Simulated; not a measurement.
# W, a composed functional: a self-consistent calculation at fixed positions

Program: an electronic-structure code (development build), plane waves with its own PAW datasets. The cell matches entry 9006508 of the Crystallography Open Database, at 1.009 times its volume per atom.

## Input

Lengths are in Å, energies in eV and positions fractional. Keys for the starting density, mixing and convergence are left out.

```yaml
crystal:
  lattice:
    - [-1.61692191, 1.61692191, 1.61692191]
    - [1.61692191, -1.61692191, 1.61692191]
    - [1.61692191, 1.61692191, -1.61692191]
  atoms:
    - { symbol: W, position: [0.0, 0.0, 0.0] }
kpoints:
  mp_grid: { grid: [8, 8, 8], shift: [0.0, 0.0, 0.0] }
magnetization:
  spin_polarized: false
scf:
  occupations: { method: cold, width: 0.039 }
  lower_state_search: "off"
hamiltonian:
  pseudopotentials: { kind: paw }
  xc: { exchange: r2scan, correlation: pbe }
basis:
  ecutwfc: 500
```

## Result

- Free energy: -10395.0874 eV per cell, -10395.0874 eV per atom (its zero depends on the PAW datasets)
- Energy extrapolated to zero smearing: -10395.0874 eV per cell
- Valence electrons: 14
- k-points at the start of the run: 29
- Spin: not polarised

Electrons near each atom are the smooth valence density's integral over a sphere (radii in Å: W 1.40). The spheres may overlap, only waves up to 11 Å⁻¹ are summed, and the values aren't ionic charges.

| Atom | Electrons |
|---|---|
| W 1 | 12.47 |

Long-wave Fourier components of the smooth valence density, as its integral over the cell times exp(-iG·r), in electrons:

| h k l | d, Å | Re | Im |
|---|---|---|---|
| 0 0 1 | 2.287 | 4.95 | 0.00 |
| 0 1 0 | 2.287 | 4.95 | 0.00 |
| 0 1 -1 | 2.287 | 4.95 | 0.00 |
| 1 0 0 | 2.287 | 4.95 | 0.00 |
| 1 0 -1 | 2.287 | 4.95 | 0.00 |
| 1 -1 0 | 2.287 | 4.95 | 0.00 |
| 1 1 -1 | 1.617 | 2.28 | 0.00 |
| 1 -1 1 | 1.617 | 2.28 | 0.00 |
| 1 -1 -1 | 1.617 | 2.28 | 0.00 |
| 0 1 1 | 1.320 | 1.14 | 0.00 |
| 0 1 -2 | 1.320 | 1.14 | 0.00 |
| 0 2 -1 | 1.320 | 1.14 | 0.00 |
| 1 0 1 | 1.320 | 1.14 | 0.00 |
| 1 0 -2 | 1.320 | 1.14 | 0.00 |

This state isn't known to be the ground state.
